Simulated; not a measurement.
# Br4N4Hf4, PBE: a self-consistent calculation at fixed positions

Program: an electronic-structure code (development build), plane waves with its own PAW datasets. The cell is a slab in vacuum. It was generated, and needn't be a real material.

## Input

Lengths are in Å, energies in eV and positions fractional. Keys for the starting density, mixing and convergence are left out.

```yaml
crystal:
  lattice:
    - [4.15969, 0.0, 0.0]
    - [0.00056, 3.600933, 0.0]
    - [0.0, 0.0, 29.95397768]
  atoms:
    - { symbol: Br, position: [0.262453, 0.239687, 0.45280753] }
    - { symbol: Br, position: [0.247121, 0.232548, 0.74401254] }
    - { symbol: Br, position: [0.752168, 0.758979, 0.25598746] }
    - { symbol: Br, position: [0.740814, 0.752737, 0.54902811] }
    - { symbol: "N", position: [0.245395, 0.263614, 0.34214663] }
    - { symbol: "N", position: [0.243357, 0.250801, 0.63343815] }
    - { symbol: "N", position: [0.744968, 0.741749, 0.3658231] }
    - { symbol: "N", position: [0.748812, 0.747009, 0.65781098] }
    - { symbol: Hf, position: [0.249341, 0.766261, 0.38084386] }
    - { symbol: Hf, position: [0.248988, 0.755799, 0.67724957] }
    - { symbol: Hf, position: [0.742377, 0.253917, 0.32431878] }
    - { symbol: Hf, position: [0.729559, 0.256847, 0.61706099] }
kpoints:
  mp_grid: { grid: [4, 5, 1], shift: [0.5, 0.0, 0.0] }
magnetization:
  spin_polarized: false
scf:
  occupations: { method: fermi_dirac }
hamiltonian:
  pseudopotentials: { kind: paw }
  xc: pbe
basis:
  ecutwfc: 420
```

## Result

- Free energy: -75573.7368 eV per cell, -6297.8114 eV per atom (its zero depends on the PAW datasets)
- Energy extrapolated to zero smearing: -75573.7368 eV per cell
- Valence electrons: 152
- k-points at the start of the run: 10
- Spin: not polarised

Electrons near each atom are the smooth valence density's integral over a sphere (radii in Å: Br 1.40, N 1.02, Hf 1.40). The spheres may overlap, only waves up to 11 Å⁻¹ are summed, and the values aren't ionic charges.

| Atom | Electrons |
|---|---|
| Br 1 | 6.09 |
| Br 2 | 6.15 |
| Br 3 | 6.13 |
| Br 4 | 6.14 |
| N 5 | 5.06 |
| N 6 | 5.00 |
| N 7 | 5.03 |
| N 8 | 5.02 |
| Hf 9 | 24.22 |
| Hf 10 | 24.12 |
| Hf 11 | 24.17 |
| Hf 12 | 24.20 |

Long-wave Fourier components of the smooth valence density, as the integral over the cell of the density times exp(-iG·r), in electrons:

| h k l | d, Å | Re | Im |
|---|---|---|---|
| 0 0 1 | 29.954 | -87.1 | -0.07 |
| 0 0 2 | 14.977 | -33.6 | 0.21 |
| 0 0 3 | 9.985 | 89.9 | 0.08 |
| 0 0 4 | 7.489 | -59.7 | -1.15 |
| 0 0 5 | 5.991 | 4.25 | 2.12 |
| 0 0 6 | 4.992 | 28.6 | -1.47 |
| 0 0 7 | 4.279 | -30.7 | -1.10 |
| 1 0 0 | 4.160 | -3.73 | -0.17 |
| 1 0 1 | 4.120 | 17.1 | -0.89 |
| 1 0 -1 | 4.120 | -11.6 | 0.47 |
| 1 0 2 | 4.008 | 11.0 | 2.32 |
| 1 0 -2 | 4.008 | -11.8 | -0.81 |
| 1 0 3 | 3.840 | -51.3 | -2.57 |
| 1 0 -3 | 3.840 | 47.7 | 1.61 |

This state isn't known to be the ground state.
